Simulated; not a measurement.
# Fe6Ge6Mg, a composed functional: a self-consistent calculation at fixed positions

Program: an electronic-structure code (development build), plane waves with its own PAW datasets. The cell is strained, with displaced atoms. It was generated, and needn't be a real material.

## Input

Lengths are in Å, energies in eV and positions fractional. Keys for the starting density, mixing and convergence are left out.

```yaml
crystal:
  lattice:
    - [2.508068, 4.331446, -0.009077]
    - [-2.567739, 4.365897, -0.017657]
    - [0.013622, -0.024506, 8.14301]
  atoms:
    - { symbol: Fe, position: [0.441767, 0.538114, 0.23673] }
    - { symbol: Fe, position: [0.498151, 0.050116, 0.257173] }
    - { symbol: Fe, position: [0.005913, 0.500988, 0.268191] }
    - { symbol: Fe, position: [0.950474, 0.519754, 0.760401] }
    - { symbol: Fe, position: [0.495545, 0.071291, 0.759433] }
    - { symbol: Fe, position: [0.436623, 0.525747, 0.742116] }
    - { symbol: Ge, position: [0.325874, 0.342333, 0.987682] }
    - { symbol: Ge, position: [0.686708, 0.689327, 0.987033] }
    - { symbol: Mg, position: [0.986876, 0.995319, 0.956746] }
    - { symbol: Ge, position: [0.982157, 0.023206, 0.308244] }
    - { symbol: Ge, position: [0.959732, 0.97785, 0.674119] }
    - { symbol: Ge, position: [0.342325, 0.310708, 0.518759] }
    - { symbol: Ge, position: [0.674337, 0.692453, 0.50411] }
kpoints:
  mp_grid: { grid: [4, 4, 3], shift: [0.5, 0.5, 0.0] }
magnetization:
  spin_polarized: false
scf:
  occupations: { method: fermi_dirac }
  lower_state_search: "off"
hamiltonian:
  pseudopotentials: { kind: paw }
  xc:
    exchange: { pbe: { weight: 1.0, kappa: 0.948, mu: 0.219 } }
    correlation: { pbe: { weight: 1.0, beta: 0.0314 } }
basis:
  ecutwfc: 420
```

## Result

- Free energy: -54716.7658 eV per cell, -4208.9820 eV per atom (its zero depends on the PAW datasets)
- Energy extrapolated to zero smearing: -54716.4371 eV per cell
- Valence electrons: 190
- k-points at the start of the run: 24
- Spin: not polarised

Electrons near each atom are the smooth valence density's integral over a sphere (radii in Å: Fe 1.40, Ge 1.40, Mg 1.40). The spheres may overlap, only waves up to 11 Å⁻¹ are summed, and the values aren't ionic charges.

| Atom | Electrons |
|---|---|
| Fe 1 | 15.95 |
| Fe 2 | 16.06 |
| Fe 3 | 16.08 |
| Fe 4 | 16.30 |
| Fe 5 | 16.59 |
| Fe 6 | 16.31 |
| Ge 7 | 13.43 |
| Ge 8 | 13.28 |
| Mg 9 | 9.13 |
| Ge 10 | 13.07 |
| Ge 11 | 13.28 |
| Ge 12 | 13.35 |
| Ge 13 | 13.10 |

Long-wave Fourier components of the smooth valence density, as the integral over the cell of the density times exp(-iG·r), in electrons:

| h k l | d, Å | Re | Im |
|---|---|---|---|
| 0 0 1 | 8.143 | -1.74 | 6.00 |
| 0 1 0 | 4.410 | -16.4 | -1.62 |
| 1 0 0 | 4.358 | -16.3 | -1.18 |
| 1 1 0 | 4.348 | -23.3 | 20.3 |
| 0 0 2 | 4.071 | -42.5 | 6.89 |
| 0 1 -1 | 3.887 | -2.09 | 1.66 |
| 0 1 1 | 3.868 | -4.16 | 0.48 |
| 1 1 -1 | 3.845 | 5.39 | 0.68 |
| 1 0 -1 | 3.842 | 3.72 | -0.56 |
| 1 0 1 | 3.842 | -5.37 | -1.77 |
| 1 1 1 | 3.826 | -4.87 | -0.60 |
| 0 1 -2 | 3.000 | -0.20 | 1.17 |
| 0 1 2 | 2.983 | 2.69 | 7.14 |
| 1 1 -2 | 2.981 | -12.2 | -2.91 |

This state isn't known to be the ground state. Spin polarisation was switched off, and a magnetic state may lie much lower.
